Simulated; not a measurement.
# Pd2Bi2As2O10, r2SCAN: a self-consistent calculation at fixed positions

Program: an electronic-structure code (development build), plane waves with its own PAW datasets. The cell is a known structure type with other elements put in, at an estimated volume. It was generated, and needn't be a real material.

## Input

Lengths are in Å, energies in eV and positions fractional. Keys for the starting density, mixing and convergence are left out.

```yaml
crystal:
  lattice:
    - [6.808571, 0.0, 0.0]
    - [-2.500175, 6.459891, 0.0]
    - [-0.500477, -1.91747, 4.925557]
  atoms:
    - { symbol: Pd, position: [0.3634, 0.7345, 0.8307] }
    - { symbol: Pd, position: [0.6366, 0.2655, 0.1693] }
    - { symbol: Bi, position: [0.23608, 0.96812, 0.40945] }
    - { symbol: Bi, position: [0.76392, 0.03188, 0.59055] }
    - { symbol: As, position: [0.1864, 0.3875, 0.1578] }
    - { symbol: As, position: [0.8136, 0.6125, 0.8422] }
    - { symbol: O, position: [0.501, 0.05, 0.77] }
    - { symbol: O, position: [0.499, 0.95, 0.23] }
    - { symbol: O, position: [0.228, 0.628, 0.416] }
    - { symbol: O, position: [0.772, 0.372, 0.584] }
    - { symbol: O, position: [0.235, 0.423, 0.864] }
    - { symbol: O, position: [0.765, 0.577, 0.136] }
    - { symbol: O, position: [0.917, 0.202, 0.084] }
    - { symbol: O, position: [0.083, 0.798, 0.916] }
    - { symbol: O, position: [0.347, 0.275, 0.268] }
    - { symbol: O, position: [0.653, 0.725, 0.732] }
kpoints:
  mp_grid: { grid: [3, 3, 4], shift: [0.0, 0.5, 0.0] }
magnetization:
  spin_polarized: false
scf:
  occupations: { method: fermi_dirac }
  lower_state_search: "off"
hamiltonian:
  pseudopotentials: { kind: paw }
  xc: r2scan
basis:
  ecutwfc: 500
```

## Result

- Free energy: -54198.3330 eV per cell, -3387.3958 eV per atom (its zero depends on the PAW datasets)
- Energy extrapolated to zero smearing: -54198.2080 eV per cell
- Valence electrons: 156
- k-points at the start of the run: 19
- Spin: not polarised

Electrons near each atom are the smooth valence density's integral over a sphere (radii in Å: Pd 1.40, Bi 1.40, As 1.40, O 0.95). The spheres may overlap, only waves up to 11 Å⁻¹ are summed, and the values aren't ionic charges.

| Atom | Electrons |
|---|---|
| Pd 1 | 17.43 |
| Pd 2 | 17.43 |
| Bi 3 | 12.68 |
| Bi 4 | 12.68 |
| As 5 | 16.46 |
| As 6 | 16.46 |
| O 7 | 5.71 |
| O 8 | 5.71 |
| O 9 | 5.81 |
| O 10 | 5.81 |
| O 11 | 5.76 |
| O 12 | 5.76 |
| O 13 | 5.75 |
| O 14 | 5.75 |
| O 15 | 5.80 |
| O 16 | 5.80 |

Long-wave Fourier components of the smooth valence density, as its integral over the cell times exp(-iG·r), in electrons:

| h k l | d, Å | Re | Im |
|---|---|---|---|
| 1 0 0 | 6.181 | -13.8 | 0.00 |
| 0 1 0 | 6.020 | -4.53 | 0.00 |
| 1 -1 0 | 5.616 | -24.2 | 0.00 |
| 0 0 1 | 4.926 | 16.5 | 0.00 |
| 0 1 -1 | 4.749 | 16.1 | 0.00 |
| 1 0 -1 | 4.371 | 14.8 | 0.00 |
| 1 -1 1 | 3.968 | -8.41 | 0.00 |
| 1 1 0 | 3.631 | -1.26 | 0.00 |
| 1 1 -1 | 3.591 | -17.4 | 0.00 |
| 1 -1 -1 | 3.485 | 11.2 | 0.00 |
| 1 0 1 | 3.483 | -10.9 | 0.00 |
| 2 -1 0 | 3.368 | 36.4 | 0.00 |
| 1 -2 0 | 3.289 | -15.5 | 0.00 |
| 0 1 1 | 3.274 | -54.8 | 0.00 |

This state isn't known to be the ground state.
